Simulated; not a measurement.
# H8Br4N4, r2SCAN: a self-consistent calculation at fixed positions

Program: an electronic-structure code (development build), plane waves with its own PAW datasets. The cell is a known structure type with other elements put in, at an estimated volume, with no exact symmetry. It was generated, and needn't be a real material.

## Input

Lengths are in Å, energies in eV and positions fractional. Keys for the starting density, mixing and convergence are left out.

```yaml
crystal:
  lattice:
    - [5.40764264, 0.01128919, 0.02528098]
    - [-2.69404519, 4.70413227, -0.03828132]
    - [0.04280655, -0.05013292, 9.32325766]
  atoms:
    - { symbol: H, position: [0.312141, 0.673278, 0.254589] }
    - { symbol: H, position: [0.65839, 0.310038, 0.735002] }
    - { symbol: H, position: [0.452554, 0.961781, 0.987766] }
    - { symbol: H, position: [0.504047, 0.491802, 0.501346] }
    - { symbol: H, position: [0.987139, 0.496867, 0.004881] }
    - { symbol: H, position: [0.548152, 0.032044, 0.503697] }
    - { symbol: H, position: [0.50792, 0.520298, 0.007336] }
    - { symbol: H, position: [0.989871, 0.507172, 0.495149] }
    - { symbol: Br, position: [0.991366, 0.968673, 0.019326] }
    - { symbol: Br, position: [0.969611, 0.970929, 0.489062] }
    - { symbol: "N", position: [0.348957, 0.634986, 0.0634] }
    - { symbol: "N", position: [0.618409, 0.30768, 0.564555] }
    - { symbol: "N", position: [0.337839, 0.66801, 0.429118] }
    - { symbol: "N", position: [0.642725, 0.29474, 0.924927] }
    - { symbol: Br, position: [0.359681, 0.68894, 0.742105] }
    - { symbol: Br, position: [0.66733, 0.335781, 0.248518] }
kpoints:
  mp_grid: { grid: [4, 4, 2], shift: [0.0, 0.5, 0.0] }
magnetization:
  spin_polarized: false
scf:
  occupations: { method: fermi_dirac, width: 0.0486 }
  lower_state_search: "off"
hamiltonian:
  pseudopotentials: { kind: paw }
  xc: r2scan
basis:
  ecutwfc: 500
```

## Result

- Free energy: -12814.3043 eV per cell, -800.8940 eV per atom (its zero depends on the PAW datasets)
- Energy extrapolated to zero smearing: -12814.2419 eV per cell
- Valence electrons: 56
- k-points at the start of the run: 16
- Spin: not polarised

Electrons near each atom are the smooth valence density's integral over a sphere (radii in Å: H 0.66, Br 1.40, N 1.02). The spheres may overlap, only waves up to 11 Å⁻¹ are summed, and the values aren't ionic charges.

| Atom | Electrons |
|---|---|
| H 1 | 0.42 |
| H 2 | 0.43 |
| H 3 | 0.43 |
| H 4 | 0.45 |
| H 5 | 0.40 |
| H 6 | 0.48 |
| H 7 | 0.52 |
| H 8 | 0.40 |
| Br 9 | 5.79 |
| Br 10 | 5.79 |
| N 11 | 4.32 |
| N 12 | 4.38 |
| N 13 | 4.25 |
| N 14 | 4.21 |
| Br 15 | 5.81 |
| Br 16 | 5.80 |

Long-wave Fourier components of the smooth valence density, as its integral over the cell times exp(-iG·r), in electrons:

| h k l | d, Å | Re | Im |
|---|---|---|---|
| 0 0 1 | 9.322 | -0.45 | -1.07 |
| 0 1 0 | 4.710 | -4.32 | 1.07 |
| 1 0 0 | 4.698 | -8.22 | 0.87 |
| 1 -1 0 | 4.681 | -4.28 | -0.29 |
| 0 0 2 | 4.661 | 13.3 | -0.56 |
| 0 1 -1 | 4.222 | 0.35 | -0.89 |
| 1 -1 1 | 4.206 | -0.42 | -1.06 |
| 1 0 1 | 4.200 | 1.31 | -2.55 |
| 1 0 -1 | 4.191 | -0.42 | 1.65 |
| 0 1 1 | 4.185 | -0.84 | 0.69 |
| 1 -1 -1 | 4.161 | 0.97 | 1.39 |
| 0 1 -2 | 3.331 | 4.48 | 0.18 |
| 1 -1 2 | 3.325 | 5.49 | -1.73 |
| 1 0 2 | 3.313 | 3.64 | 0.13 |

This state isn't known to be the ground state.
